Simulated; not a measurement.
# CsF, PBE: a self-consistent calculation at fixed positions

Program: an electronic-structure code (development build), plane waves with its own PAW datasets. The cell is a known structure type with other elements put in, at an estimated volume. It was generated, and needn't be a real material.

## Input

Lengths are in Å, energies in eV and positions fractional. Keys for the starting density, mixing and convergence are left out.

```yaml
crystal:
  lattice:
    - [0.0, 2.879534, 2.879534]
    - [2.879534, 0.0, 2.879534]
    - [2.879534, 2.879534, 0.0]
  atoms:
    - { symbol: Cs, position: [0.0, 0.0, 0.0] }
    - { symbol: F, position: [0.5, 0.5, 0.5] }
kpoints:
  mp_grid: { grid: [5, 5, 5], shift: [0.0, 0.0, 0.0] }
magnetization:
  spin_polarized: false
scf:
  occupations: { method: fermi_dirac, width: 0.018 }
  lower_state_search: "off"
hamiltonian:
  pseudopotentials: { kind: paw }
  xc: pbe
basis:
  ecutwfc: 420
```

## Result

- Free energy: -6481.4768 eV per cell, -3240.7384 eV per atom (its zero depends on the PAW datasets)
- Energy extrapolated to zero smearing: -6481.4768 eV per cell
- Valence electrons: 16
- k-points at the start of the run: 10
- Spin: not polarised

Electrons near each atom are the smooth valence density's integral over a sphere (radii in Å: Cs 1.40, F 0.96). The spheres may overlap, only waves up to 11 Å⁻¹ are summed, and the values aren't ionic charges.

| Atom | Electrons |
|---|---|
| Cs 1 | 6.73 |
| F 2 | 6.69 |

Long-wave Fourier components of the smooth valence density, as its integral over the cell times exp(-iG·r), in electrons:

| h k l | d, Å | Re | Im |
|---|---|---|---|
| 0 0 1 | 3.325 | -2.24 | 0.00 |
| 0 1 0 | 3.325 | -2.24 | 0.00 |
| 1 0 0 | 3.325 | -2.24 | 0.00 |
| 1 1 1 | 3.325 | -2.24 | 0.00 |
| 0 1 1 | 2.880 | 8.24 | 0.00 |
| 1 0 1 | 2.880 | 8.24 | 0.00 |
| 1 1 0 | 2.880 | 8.24 | 0.00 |
| 0 1 -1 | 2.036 | 4.75 | 0.00 |
| 1 0 -1 | 2.036 | 4.75 | 0.00 |
| 1 1 2 | 2.036 | 4.75 | 0.00 |
| 1 -1 0 | 2.036 | 4.75 | 0.00 |
| 1 2 1 | 2.036 | 4.75 | 0.00 |
| 2 1 1 | 2.036 | 4.75 | 0.00 |
| 0 1 2 | 1.736 | -3.28 | 0.00 |

This state isn't known to be the ground state.
